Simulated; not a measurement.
# O12V4B4, PBE +U: a self-consistent calculation at fixed positions

Program: an electronic-structure code (development build), plane waves with its own PAW datasets. The cell matches entry 7209472 of the Crystallography Open Database, at 1.009 times its volume per atom.

## Input

Lengths are in Å, energies in eV and positions fractional. Keys for the starting density, mixing and convergence are left out.

```yaml
crystal:
  lattice:
    - [2.31722357, -1.33785508, 9.70206726]
    - [-2.31722357, 1.33784505, 4.85103363]
    - [2.31722357, 4.01354518, 0.0]
  atoms:
    - { symbol: O, position: [0.25, 0.25, 0.6997] }
    - { symbol: O, position: [0.75, 0.25, 0.1997] }
    - { symbol: O, position: [0.40015, 0.9497, 0.15015] }
    - { symbol: O, position: [0.90015, 0.9497, 0.65015] }
    - { symbol: O, position: [0.09985, 0.5503, 0.15015] }
    - { symbol: O, position: [0.59985, 0.5503, 0.65015] }
    - { symbol: O, position: [0.25, 0.75, 0.8003] }
    - { symbol: O, position: [0.75, 0.75, 0.3003] }
    - { symbol: O, position: [0.09985, 0.0503, 0.34985] }
    - { symbol: O, position: [0.59985, 0.0503, 0.84985] }
    - { symbol: O, position: [0.40015, 0.4497, 0.34985] }
    - { symbol: O, position: [0.90015, 0.4497, 0.84985] }
    - { symbol: V, position: [0.0, 0.0, 0.0] }
    - { symbol: V, position: [0.5, 0.0, 0.5] }
    - { symbol: V, position: [0.0, 0.5, 0.5] }
    - { symbol: V, position: [0.5, 0.5, 0.0] }
    - { symbol: B, position: [0.25, 0.25, 0.0] }
    - { symbol: B, position: [0.75, 0.25, 0.5] }
    - { symbol: B, position: [0.25, 0.75, 0.5] }
    - { symbol: B, position: [0.75, 0.75, 0.0] }
kpoints:
  mp_grid: { grid: [3, 5, 4], shift: [0.5, 0.5, 0.0] }
magnetization:
  spin_polarized: true
scf:
  occupations: { method: cold, width: 0.1413 }
hamiltonian:
  pseudopotentials: { kind: paw }
  xc: pbe
  hubbard:
    projectors: atomic
    sites: [{ species: V, l: d, u: 2.25, j: 0.68 }]
basis:
  ecutwfc: 420
```

## Result

- Free energy: -19094.5191 eV per cell, -954.7260 eV per atom (its zero depends on the PAW datasets)
- Energy extrapolated to zero smearing: -19094.5191 eV per cell
- Valence electrons: 136
- k-points at the start of the run: 24
- Spin: collinear
- Total spin moment of the cell: about 8.0 μB

Electrons near each atom are the smooth valence density's integral over a sphere (radii in Å: O 0.95, V 1.40, B 1.15). The spheres may overlap, only waves up to 11 Å⁻¹ are summed, and the values aren't ionic charges. The spin moments are the program's own, from other spheres that don't overlap.

| Atom | Electrons | Spin moment, μB |
|---|---|---|
| O 1 | 5.91 | -0.01 |
| O 2 | 5.91 | -0.01 |
| O 3 | 5.91 | -0.01 |
| O 4 | 5.91 | -0.01 |
| O 5 | 5.91 | -0.01 |
| O 6 | 5.91 | -0.01 |
| O 7 | 5.91 | -0.01 |
| O 8 | 5.91 | -0.01 |
| O 9 | 5.91 | -0.01 |
| O 10 | 5.91 | -0.01 |
| O 11 | 5.91 | -0.01 |
| O 12 | 5.91 | -0.01 |
| V 13 | 12.60 | 1.55 |
| V 14 | 12.60 | 1.55 |
| V 15 | 12.60 | 1.55 |
| V 16 | 12.60 | 1.55 |
| B 17 | 5.13 | 0.01 |
| B 18 | 5.13 | 0.01 |
| B 19 | 5.13 | 0.01 |
| B 20 | 5.13 | 0.01 |

Long-wave Fourier components of the smooth valence density, as its integral over the cell times exp(-iG·r), in electrons:

| h k l | d, Å | Re | Im |
|---|---|---|---|
| 2 0 0 | 3.514 | 23.1 | 0.00 |
| 1 1 1 | 3.514 | 23.1 | 0.00 |
| 1 1 -1 | 3.514 | 23.1 | 0.00 |
| 3 1 1 | 2.696 | 40.8 | 0.00 |
| 3 1 -1 | 2.696 | 40.8 | 0.00 |
| 2 2 0 | 2.696 | 40.8 | 0.00 |
| 4 2 0 | 2.425 | -21.1 | 0.00 |
| 1 -1 1 | 2.317 | 8.45 | 0.00 |
| 1 -1 -1 | 2.317 | 8.45 | 0.00 |
| 0 0 2 | 2.317 | 8.46 | 0.00 |
| 3 0 1 | 2.091 | -32.3 | 0.00 |
| 3 0 -1 | 2.091 | 32.3 | 0.00 |
| 1 2 -1 | 2.091 | 32.3 | 0.00 |
| 1 2 1 | 2.091 | -32.3 | 0.00 |

This state isn't known to be the ground state.
